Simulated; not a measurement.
# PbTe, PBE: a self-consistent calculation at fixed positions

Program: an electronic-structure code (development build), plane waves with its own PAW datasets. The cell matches entry 1538618 of the Crystallography Open Database, at 0.938 times its volume per atom.

## Input

Lengths are in Å, energies in eV and positions fractional. Keys for the starting density, mixing and convergence are left out.

```yaml
crystal:
  lattice:
    - [0.0, 3.162751, 3.162751]
    - [3.162751, 0.0, 3.162751]
    - [3.162751, 3.162751, 0.0]
  atoms:
    - { symbol: Pb, position: [0.0, 0.0, 0.0] }
    - { symbol: Te, position: [0.5, 0.5, 0.5] }
kpoints:
  mp_grid: { grid: [5, 5, 5], shift: [0.0, 0.0, 0.0] }
magnetization:
  spin_polarized: false
scf:
  occupations: { method: fermi_dirac, width: 0.01 }
  lower_state_search: "off"
hamiltonian:
  pseudopotentials: { kind: paw }
  xc: pbe
basis:
  ecutwfc: 420
```

## Result

- Free energy: -18887.0667 eV per cell, -9443.5333 eV per atom (its zero depends on the PAW datasets)
- Energy extrapolated to zero smearing: -18887.0667 eV per cell
- Valence electrons: 30
- k-points at the start of the run: 10
- Spin: not polarised

Electrons near each atom are the smooth valence density's integral over a sphere (radii in Å: Pb 1.40, Te 1.40). The spheres may overlap, only waves up to 11 Å⁻¹ are summed, and the values aren't ionic charges.

| Atom | Electrons |
|---|---|
| Pb 1 | 11.92 |
| Te 2 | 14.15 |

Long-wave Fourier components of the smooth valence density, as its integral over the cell times exp(-iG·r), in electrons:

| h k l | d, Å | Re | Im |
|---|---|---|---|
| 0 1 0 | 3.652 | -2.08 | 0.00 |
| 1 0 0 | 3.652 | -2.08 | 0.00 |
| 1 1 1 | 3.652 | -2.08 | 0.00 |
| 0 0 1 | 3.652 | -2.08 | 0.00 |
| 1 1 0 | 3.163 | 17.7 | 0.00 |
| 0 1 1 | 3.163 | 17.7 | 0.00 |
| 1 0 1 | 3.163 | 17.7 | 0.00 |
| 1 -1 0 | 2.236 | 12.0 | 0.00 |
| 1 2 1 | 2.236 | 12.0 | 0.00 |
| 2 1 1 | 2.236 | 12.0 | 0.00 |
| 0 1 -1 | 2.236 | 12.0 | 0.00 |
| 1 0 -1 | 2.236 | 12.0 | 0.00 |
| 1 1 2 | 2.236 | 12.0 | 0.00 |
| 0 2 1 | 1.907 | -1.64 | 0.00 |

This state isn't known to be the ground state.
